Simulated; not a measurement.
# RuMn3N, a composed functional +U: a self-consistent calculation at fixed positions

Program: an electronic-structure code (development build), plane waves with its own PAW datasets. The cell is a known structure type with other elements put in, at an estimated volume. It was generated, and needn't be a real material.

## Input

Lengths are in Å, energies in eV and positions fractional. Keys for the starting density, mixing and convergence are left out.

```yaml
crystal:
  lattice:
    - [3.94808619, 0.0, 0.0]
    - [0.0, 3.94808619, 0.0]
    - [0.0, 0.0, 3.94808619]
  atoms:
    - { symbol: Ru, position: [0.0, 0.0, 0.0] }
    - { symbol: Mn, position: [0.0, 0.5, 0.5] }
    - { symbol: Mn, position: [0.5, 0.0, 0.5] }
    - { symbol: Mn, position: [0.5, 0.5, 0.0] }
    - { symbol: "N", position: [0.5, 0.5, 0.5] }
kpoints:
  mp_grid: { grid: [5, 5, 5], shift: [0.5, 0.5, 0.5] }
magnetization:
  spin_polarized: false
scf:
  occupations: { method: fermi_dirac }
  lower_state_search: "off"
hamiltonian:
  pseudopotentials: { kind: paw }
  xc: { exchange: { rpw86: 0.27, b88: 0.73 }, correlation: pbe }
  hubbard:
    projectors: all-electron-ortho-atomic
    sites:
      - { species: Mn, l: d, u: 5.21, j: 0.69 }
      - { species: Ru, l: d, u: 2.97, j: 0.47 }
basis:
  ecutwfc: 420
```

## Result

- Free energy: -17999.7276 eV per cell, -3599.9455 eV per atom (its zero depends on the PAW datasets)
- Energy extrapolated to zero smearing: -17999.5831 eV per cell
- Valence electrons: 66
- k-points at the start of the run: 10
- Spin: not polarised

Electrons near each atom are the smooth valence density's integral over a sphere (radii in Å: Ru 1.40, Mn 1.40, N 1.02). The spheres may overlap, only waves up to 11 Å⁻¹ are summed, and the values aren't ionic charges.

| Atom | Electrons |
|---|---|
| Ru 1 | 14.98 |
| Mn 2 | 14.87 |
| Mn 3 | 14.87 |
| Mn 4 | 14.87 |
| N 5 | 5.08 |

Eigenvalues of the Hubbard occupation matrices (for one spin):

- Ru 1 4d: 0.73 0.73 0.74 0.74 0.74
- Mn 2 3d: 0.54 0.56 0.56 0.62 0.66
- Mn 3 3d: 0.54 0.56 0.56 0.62 0.66
- Mn 4 3d: 0.54 0.56 0.56 0.62 0.66

Long-wave Fourier components of the smooth valence density, as its integral over the cell times exp(-iG·r), in electrons:

| h k l | d, Å | Re | Im |
|---|---|---|---|
| 0 0 1 | 3.948 | -4.00 | 0.00 |
| 0 1 0 | 3.948 | -4.00 | 0.00 |
| 1 0 0 | 3.948 | -4.00 | 0.00 |
| 0 1 1 | 2.792 | 2.13 | 0.00 |
| 0 1 -1 | 2.792 | 2.13 | 0.00 |
| 1 0 1 | 2.792 | 2.13 | 0.00 |
| 1 0 -1 | 2.792 | 2.13 | 0.00 |
| 1 1 0 | 2.792 | 2.13 | 0.00 |
| 1 -1 0 | 2.792 | 2.13 | 0.00 |
| 1 1 1 | 2.279 | 29.8 | 0.00 |
| 1 1 -1 | 2.279 | 29.8 | 0.00 |
| 1 -1 1 | 2.279 | 29.8 | 0.00 |
| 1 -1 -1 | 2.279 | 29.8 | 0.00 |
| 0 0 2 | 1.974 | 29.8 | 0.00 |

A later search on this cell and these settings reached a lower state, so the state above isn't the ground state.
